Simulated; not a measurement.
# Ag2Cd4Ga2S8, PBE: a self-consistent calculation at fixed positions

Program: an electronic-structure code (development build), plane waves with its own PAW datasets. The cell is strained, with displaced atoms. It was generated, and needn't be a real material.

## Input

Lengths are in Å, energies in eV and positions fractional. Keys for the starting density, mixing and convergence are left out.

```yaml
crystal:
  lattice:
    - [7.970314, -0.01204, 0.057481]
    - [-0.010265, 7.075016, -0.099583]
    - [0.046619, -0.094732, 6.579734]
  atoms:
    - { symbol: Ag, position: [0.983452, 0.346821, 0.521319] }
    - { symbol: Ag, position: [0.506469, 0.666305, 0.000975] }
    - { symbol: Cd, position: [0.247806, 0.826678, 0.51398] }
    - { symbol: Cd, position: [0.242547, 0.170392, 0.018203] }
    - { symbol: Cd, position: [0.751877, 0.813836, 0.504113] }
    - { symbol: Cd, position: [0.757701, 0.178661, 0.001865] }
    - { symbol: Ga, position: [0.502599, 0.326067, 0.519939] }
    - { symbol: Ga, position: [0.000811, 0.683271, 0.014912] }
    - { symbol: S, position: [0.279122, 0.165197, 0.399958] }
    - { symbol: S, position: [0.224696, 0.823737, 0.893338] }
    - { symbol: S, position: [0.739583, 0.150766, 0.408198] }
    - { symbol: S, position: [0.750156, 0.832327, 0.896305] }
    - { symbol: S, position: [0.997884, 0.67801, 0.362309] }
    - { symbol: S, position: [0.499339, 0.315425, 0.872767] }
    - { symbol: S, position: [0.51668, 0.642542, 0.396602] }
    - { symbol: S, position: [0.998496, 0.35287, 0.899199] }
kpoints:
  mp_grid: { grid: [3, 3, 3], shift: [0.0, 0.0, 0.0] }
magnetization:
  spin_polarized: false
scf:
  occupations: { method: fermi_dirac }
hamiltonian:
  pseudopotentials: { kind: paw }
  xc: pbe
basis:
  ecutwfc: 420
```

## Result

- Free energy: -62989.8630 eV per cell, -3936.8664 eV per atom (its zero depends on the PAW datasets)
- Energy extrapolated to zero smearing: -62989.8624 eV per cell
- Valence electrons: 192
- k-points at the start of the run: 14
- Spin: not polarised

Electrons near each atom are the smooth valence density's integral over a sphere (radii in Å: Ag 1.40, Cd 1.40, Ga 1.40, S 1.32). The spheres may overlap, only waves up to 11 Å⁻¹ are summed, and the values aren't ionic charges.

| Atom | Electrons |
|---|---|
| Ag 1 | 18.04 |
| Ag 2 | 18.08 |
| Cd 3 | 18.76 |
| Cd 4 | 18.78 |
| Cd 5 | 18.96 |
| Cd 6 | 18.82 |
| Ga 7 | 12.16 |
| Ga 8 | 12.21 |
| S 9 | 5.38 |
| S 10 | 5.44 |
| S 11 | 5.38 |
| S 12 | 5.41 |
| S 13 | 5.49 |
| S 14 | 5.43 |
| S 15 | 5.41 |
| S 16 | 5.44 |

Long-wave Fourier components of the smooth valence density, as the integral over the cell of the density times exp(-iG·r), in electrons:

| h k l | d, Å | Re | Im |
|---|---|---|---|
| 1 0 0 | 7.970 | 1.70 | 3.56 |
| 0 1 0 | 7.073 | 3.14 | 1.84 |
| 0 0 1 | 6.577 | 0.07 | 2.52 |
| 1 -1 0 | 5.297 | -0.25 | 2.71 |
| 1 1 0 | 5.283 | 0.37 | -8.92 |
| 1 0 1 | 5.109 | -7.22 | -2.10 |
| 1 0 -1 | 5.038 | -5.71 | -1.27 |
| 0 1 -1 | 4.886 | 0.38 | -10.9 |
| 0 1 1 | 4.750 | 3.44 | -13.7 |
| 1 -1 1 | 4.189 | 5.44 | 0.39 |
| 1 1 -1 | 4.143 | 5.07 | -4.02 |
| 1 1 1 | 4.095 | 7.22 | 1.69 |
| 1 -1 -1 | 4.065 | 8.93 | 6.62 |
| 2 0 0 | 3.985 | -12.2 | 0.50 |

This state isn't known to be the ground state.
